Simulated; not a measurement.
# Br5Ti2Cs2, PBE: a self-consistent calculation at fixed positions

Program: an electronic-structure code (development build), plane waves with its own PAW datasets. The cell is a crystal's, with a point defect. It was generated, and needn't be a real material.

## Input

Lengths are in Å, energies in eV and positions fractional. Keys for the starting density, mixing and convergence are left out.

```yaml
crystal:
  lattice:
    - [3.696282, 6.402971, -0.004758]
    - [-3.698906, 6.404485, -0.009864]
    - [0.00424, -0.007009, 6.132785]
  atoms:
    - { symbol: Br, position: [0.168392, 0.174177, 0.243558] }
    - { symbol: Br, position: [0.839421, 0.333701, 0.73525] }
    - { symbol: Br, position: [0.651652, 0.180741, 0.256784] }
    - { symbol: Br, position: [0.154073, 0.680429, 0.247755] }
    - { symbol: Br, position: [0.325863, 0.83168, 0.754452] }
    - { symbol: Ti, position: [0.009565, 0.002359, 0.98032] }
    - { symbol: Ti, position: [0.997421, 0.996993, 0.506267] }
    - { symbol: Cs, position: [0.323988, 0.351364, 0.763452] }
    - { symbol: Cs, position: [0.658133, 0.680792, 0.271209] }
kpoints:
  mp_grid: { grid: [3, 3, 3], shift: [0.5, 0.0, 0.5] }
magnetization:
  spin_polarized: false
scf:
  occupations: { method: fermi_dirac }
  lower_state_search: "off"
hamiltonian:
  pseudopotentials: { kind: paw }
  xc: pbe
basis:
  ecutwfc: 420
```

## Result

- Free energy: -30266.7557 eV per cell, -3362.9729 eV per atom (its zero depends on the PAW datasets)
- Energy extrapolated to zero smearing: -30266.5565 eV per cell
- Valence electrons: 77
- k-points at the start of the run: 14
- Spin: not polarised

Electrons near each atom are the smooth valence density's integral over a sphere (radii in Å: Br 1.40, Ti 1.40, Cs 1.40). The spheres may overlap, only waves up to 11 Å⁻¹ are summed, and the values aren't ionic charges.

| Atom | Electrons |
|---|---|
| Br 1 | 6.14 |
| Br 2 | 6.17 |
| Br 3 | 6.11 |
| Br 4 | 6.16 |
| Br 5 | 6.21 |
| Ti 6 | 10.84 |
| Ti 7 | 10.82 |
| Cs 8 | 6.69 |
| Cs 9 | 6.69 |

Long-wave Fourier components of the smooth valence density, as its integral over the cell times exp(-iG·r), in electrons:

| h k l | d, Å | Re | Im |
|---|---|---|---|
| 0 1 0 | 6.405 | 16.7 | -4.38 |
| 1 1 0 | 6.404 | 22.8 | -4.81 |
| 1 0 0 | 6.403 | 17.5 | -6.13 |
| 0 0 1 | 6.133 | -0.69 | -3.87 |
| 0 1 -1 | 4.435 | -4.30 | 0.77 |
| 1 1 -1 | 4.434 | -3.40 | -4.62 |
| 1 0 1 | 4.429 | 5.05 | -2.32 |
| 1 0 -1 | 4.429 | -4.94 | -2.78 |
| 0 1 1 | 4.425 | 4.75 | -2.21 |
| 1 1 1 | 4.424 | 2.94 | 4.56 |
| 1 2 0 | 3.698 | 21.2 | -0.56 |
| 1 -1 0 | 3.698 | 13.5 | -0.35 |
| 2 1 0 | 3.697 | 21.2 | -1.13 |
| 0 2 0 | 3.203 | 2.97 | -1.20 |

This state isn't known to be the ground state.
